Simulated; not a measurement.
# W2C2, LDA: a self-consistent calculation at fixed positions

Program: an electronic-structure code (development build), plane waves with its own PAW datasets. The cell is strained, with displaced atoms. It was generated, and needn't be a real material.

## Input

Lengths are in Å, energies in eV and positions fractional. Keys for the starting density, mixing and convergence are left out.

```yaml
crystal:
  lattice:
    - [1.413245, 2.447942, 0.003113]
    - [-1.478331, 2.48552, 0.051343]
    - [-0.094165, 0.061384, 5.566787]
  atoms:
    - { symbol: W, position: [0.943965, 0.035779, 0.980302] }
    - { symbol: W, position: [0.005869, 0.953644, 0.503833] }
    - { symbol: C, position: [0.663297, 0.587782, 0.239392] }
    - { symbol: C, position: [0.646112, 0.643474, 0.776489] }
kpoints:
  mp_grid: { grid: [7, 7, 3], shift: [0.0, 0.5, 0.5] }
magnetization:
  spin_polarized: false
scf:
  occupations: { method: fermi_dirac }
  lower_state_search: "off"
hamiltonian:
  pseudopotentials: { kind: paw }
  xc: lda
basis:
  ecutwfc: 420
```

## Result

- Free energy: -20745.1968 eV per cell, -5186.2992 eV per atom (its zero depends on the PAW datasets)
- Energy extrapolated to zero smearing: -20745.1870 eV per cell
- Valence electrons: 36
- k-points at the start of the run: 74
- Spin: not polarised

Electrons near each atom are the smooth valence density's integral over a sphere (radii in Å: W 1.40, C 1.06). The spheres may overlap, only waves up to 11 Å⁻¹ are summed, and the values aren't ionic charges.

| Atom | Electrons |
|---|---|
| W 1 | 13.59 |
| W 2 | 13.02 |
| C 3 | 4.07 |
| C 4 | 4.42 |

Long-wave Fourier components of the smooth valence density, as its integral over the cell times exp(-iG·r), in electrons:

| h k l | d, Å | Re | Im |
|---|---|---|---|
| 0 0 1 | 5.564 | 0.72 | 1.64 |
| 0 0 2 | 2.782 | 8.97 | 1.80 |
| 0 1 0 | 2.522 | 8.48 | 2.82 |
| 1 0 0 | 2.466 | 8.90 | 4.79 |
| 1 1 0 | 2.466 | 10.7 | -1.48 |
| 0 1 1 | 2.332 | -0.59 | -1.20 |
| 1 1 1 | 2.272 | -0.08 | -0.67 |
| 1 0 -1 | 2.269 | -0.37 | 1.68 |
| 0 1 -1 | 2.263 | 0.13 | -3.31 |
| 1 0 1 | 2.240 | -0.61 | 2.71 |
| 1 1 -1 | 2.236 | 0.21 | -1.32 |
| 0 1 2 | 1.906 | 8.28 | -0.60 |
| 1 1 2 | 1.865 | 6.83 | 3.83 |
| 1 0 -2 | 1.861 | 7.92 | -1.14 |

This state isn't known to be the ground state.
